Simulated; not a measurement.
# Ta2S4Co2, PBE with spin-orbit coupling: a self-consistent calculation at fixed positions

Program: an electronic-structure code (development build), plane waves with its own PAW datasets. The cell is a known structure type with other elements put in, at an estimated volume. It was generated, and needn't be a real material.

## Input

Lengths are in Å, energies in eV and positions fractional. Keys for the starting density, mixing and convergence are left out.

```yaml
crystal:
  lattice:
    - [1.55480157, 2.69299227, 0.0]
    - [-1.55480157, 2.69299227, 0.0]
    - [0.0, 0.0, 16.40602746]
  atoms:
    - { symbol: Ta, position: [0.3333, 0.3334, 0.25] }
    - { symbol: Ta, position: [0.6666, 0.6667, 0.75] }
    - { symbol: S, position: [0.0, 0.0, 0.16] }
    - { symbol: S, position: [0.0, 0.0, 0.66] }
    - { symbol: S, position: [0.0, 0.0, 0.34] }
    - { symbol: S, position: [0.0, 0.0, 0.84] }
    - { symbol: Co, position: [0.0, 0.0, 0.0], spin: 3, spin_axis: [0.0, 0.0, 1.0] }
    - { symbol: Co, position: [0.0, 0.0, 0.5], spin: -3, spin_axis: [0.0, 0.0, 1.0] }
kpoints:
  mp_grid: { grid: [7, 7, 2], shift: [0.0, 0.0, 0.0] }
magnetization:
  noncollinear: true
  spin_orbit: true
scf:
  occupations: { method: fermi_dirac }
hamiltonian:
  pseudopotentials: { kind: paw_fr }
  xc: pbe
basis:
  ecutwfc: 420
```

## Result

- Free energy: -33771.7440 eV per cell, -4221.4680 eV per atom (its zero depends on the PAW datasets)
- Energy extrapolated to zero smearing: -33771.6135 eV per cell
- Valence electrons: 84
- k-points at the start of the run: 32
- Spin: spinor wavefunctions
- Total spin moment of the cell: about (0.0, 0.0, 0.0) μB

Electrons near each atom are the smooth valence density's integral over a sphere (radii in Å: Ta 1.40, S 1.32, Co 1.39). The spheres may overlap, only waves up to 11 Å⁻¹ are summed, and the values aren't ionic charges. The spin moments are the program's own, under a smooth weight round each atom that overlaps its neighbours', so an atom can show some of a neighbour's spin and they needn't add up to the total.

| Atom | Electrons | Spin moment (x, y, z), μB |
|---|---|---|
| Ta 1 | 12.05 | 0.00, 0.00, 0.00 |
| Ta 2 | 12.05 | 0.00, 0.00, 0.00 |
| S 3 | 5.79 | 0.00, 0.00, -0.01 |
| S 4 | 5.79 | 0.00, 0.00, 0.01 |
| S 5 | 5.79 | 0.00, 0.00, 0.01 |
| S 6 | 5.79 | 0.00, 0.00, -0.01 |
| Co 7 | 15.93 | 0.00, 0.00, 1.88 |
| Co 8 | 15.93 | 0.00, 0.00, -1.88 |

Long-wave Fourier components of the smooth valence density, as its integral over the cell times exp(-iG·r), in electrons:

| h k l | d, Å | Re | Im |
|---|---|---|---|
| 0 0 2 | 8.203 | -0.21 | 0.00 |
| 0 0 4 | 4.101 | 36.2 | 0.00 |
| 0 0 6 | 2.734 | 20.7 | 0.00 |
| 0 1 0 | 2.693 | 26.3 | 0.00 |
| 1 0 0 | 2.693 | 26.3 | 0.00 |
| 1 1 0 | 2.693 | 26.3 | 0.00 |
| 0 1 1 | 2.657 | -9.86 | 0.00 |
| 0 1 -1 | 2.657 | 9.86 | 0.00 |
| 1 0 1 | 2.657 | -9.86 | 0.00 |
| 1 0 -1 | 2.657 | 9.86 | 0.00 |
| 1 1 1 | 2.657 | 9.86 | 0.00 |
| 1 1 -1 | 2.657 | -9.86 | 0.00 |
| 0 1 2 | 2.559 | 24.9 | 0.00 |
| 0 1 -2 | 2.559 | 24.9 | 0.00 |

This state isn't known to be the ground state.
